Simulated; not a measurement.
# AgLi2Pb, PBE: a self-consistent calculation at fixed positions

Program: an electronic-structure code (development build), plane waves with its own PAW datasets. The cell matches entry 1509444 of the Crystallography Open Database, at 1.032 times its volume per atom.

## Input

Lengths are in Å, energies in eV and positions fractional. Keys for the starting density, mixing and convergence are left out.

```yaml
crystal:
  lattice:
    - [0.0, 3.374414, 3.374414]
    - [3.374414, 0.0, 3.374414]
    - [3.374414, 3.374414, 0.0]
  atoms:
    - { symbol: Ag, position: [0.75, 0.75, 0.75] }
    - { symbol: Li, position: [0.25, 0.25, 0.25] }
    - { symbol: Pb, position: [0.0, 0.0, 0.0] }
    - { symbol: Li, position: [0.5, 0.5, 0.5] }
kpoints:
  mp_grid: { grid: [5, 5, 5], shift: [0.0, 0.0, 0.0] }
magnetization:
  spin_polarized: false
scf:
  occupations: { method: fermi_dirac }
  lower_state_search: "off"
hamiltonian:
  pseudopotentials: { kind: paw }
  xc: pbe
basis:
  ecutwfc: 420
```

## Result

- Free energy: -19907.5015 eV per cell, -4976.8754 eV per atom (its zero depends on the PAW datasets)
- Energy extrapolated to zero smearing: -19907.4844 eV per cell
- Valence electrons: 39
- k-points at the start of the run: 10
- Spin: not polarised

Electrons near each atom are the smooth valence density's integral over a sphere (radii in Å: Ag 1.40, Li 1.40, Pb 1.40). The spheres may overlap, only waves up to 11 Å⁻¹ are summed, and the values aren't ionic charges.

| Atom | Electrons |
|---|---|
| Ag 1 | 18.05 |
| Li 2 | 2.64 |
| Pb 3 | 12.11 |
| Li 4 | 2.58 |

Long-wave Fourier components of the smooth valence density, as the integral over the cell of the density times exp(-iG·r), in electrons:

| h k l | d, Å | Re | Im |
|---|---|---|---|
| 0 0 1 | 3.896 | 7.31 | 12.6 |
| 0 1 0 | 3.896 | 7.31 | 12.6 |
| 1 0 0 | 3.896 | 7.31 | 12.6 |
| 1 1 1 | 3.896 | 7.31 | -12.6 |
| 0 1 1 | 3.374 | -5.26 | 0.00 |
| 1 0 1 | 3.374 | -5.26 | 0.00 |
| 1 1 0 | 3.374 | -5.26 | 0.00 |
| 0 1 -1 | 2.386 | 19.1 | 0.00 |
| 1 0 -1 | 2.386 | 19.1 | 0.00 |
| 1 1 2 | 2.386 | 19.1 | 0.00 |
| 1 2 1 | 2.386 | 19.1 | 0.00 |
| 1 -1 0 | 2.386 | 19.1 | 0.00 |
| 2 1 1 | 2.386 | 19.1 | 0.00 |
| 0 1 2 | 2.035 | 2.86 | -7.02 |

This state isn't known to be the ground state.
